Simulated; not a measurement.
# Rb2Nb6, a composed functional: a self-consistent calculation at fixed positions

Program: an electronic-structure code (development build), plane waves with its own PAW datasets. The cell is a known structure type with other elements put in, at an estimated volume. It was generated, and needn't be a real material.

## Input

Lengths are in Å, energies in eV and positions fractional. Keys for the starting density, mixing and convergence are left out.

```yaml
crystal:
  lattice:
    - [5.880325, 0.0, 0.0]
    - [0.0, 5.880325, 0.0]
    - [0.0, 0.0, 5.880325]
  atoms:
    - { symbol: Rb, position: [0.0, 0.0, 0.0] }
    - { symbol: Rb, position: [0.5, 0.5, 0.5] }
    - { symbol: Nb, position: [0.25, 0.0, 0.5] }
    - { symbol: Nb, position: [0.5, 0.75, 0.0] }
    - { symbol: Nb, position: [0.75, 0.0, 0.5] }
    - { symbol: Nb, position: [0.5, 0.25, 0.0] }
    - { symbol: Nb, position: [0.0, 0.5, 0.75] }
    - { symbol: Nb, position: [0.0, 0.5, 0.25] }
kpoints:
  mp_grid: { grid: [3, 3, 3], shift: [0.5, 0.5, 0.5] }
magnetization:
  spin_polarized: false
scf:
  occupations: { method: cold, width: 0.2635 }
  lower_state_search: "off"
hamiltonian:
  pseudopotentials: { kind: paw }
  xc: { exchange: r2scan, correlation: pbe }
basis:
  ecutwfc: 500
```

## Result

- Free energy: -33917.3996 eV per cell, -4239.6750 eV per atom (its zero depends on the PAW datasets)
- Energy extrapolated to zero smearing: -33917.3866 eV per cell
- Valence electrons: 96
- k-points at the start of the run: 4
- Spin: not polarised

Electrons near each atom are the smooth valence density's integral over a sphere (radii in Å: Rb 1.40, Nb 1.40). The spheres may overlap, only waves up to 11 Å⁻¹ are summed, and the values aren't ionic charges.

| Atom | Electrons |
|---|---|
| Rb 1 | 7.65 |
| Rb 2 | 7.65 |
| Nb 3 | 10.99 |
| Nb 4 | 10.99 |
| Nb 5 | 10.99 |
| Nb 6 | 10.99 |
| Nb 7 | 10.99 |
| Nb 8 | 10.99 |

Long-wave Fourier components of the smooth valence density, as its integral over the cell times exp(-iG·r), in electrons:

| h k l | d, Å | Re | Im |
|---|---|---|---|
| 0 1 1 | 4.158 | -6.58 | 0.00 |
| 0 1 -1 | 4.158 | -6.58 | 0.00 |
| 1 0 1 | 4.158 | -6.58 | 0.00 |
| 1 0 -1 | 4.158 | -6.58 | 0.00 |
| 1 1 0 | 4.158 | -6.58 | 0.00 |
| 1 -1 0 | 4.158 | -6.58 | 0.00 |
| 0 0 2 | 2.940 | 21.2 | 0.00 |
| 0 2 0 | 2.940 | 21.2 | 0.00 |
| 2 0 0 | 2.940 | 21.2 | 0.00 |
| 0 1 2 | 2.630 | 22.5 | 0.00 |
| 0 1 -2 | 2.630 | 22.5 | 0.00 |
| 0 2 1 | 2.630 | -22.5 | 0.00 |
| 0 2 -1 | 2.630 | -22.5 | 0.00 |
| 1 0 2 | 2.630 | -22.5 | 0.00 |

This state isn't known to be the ground state.
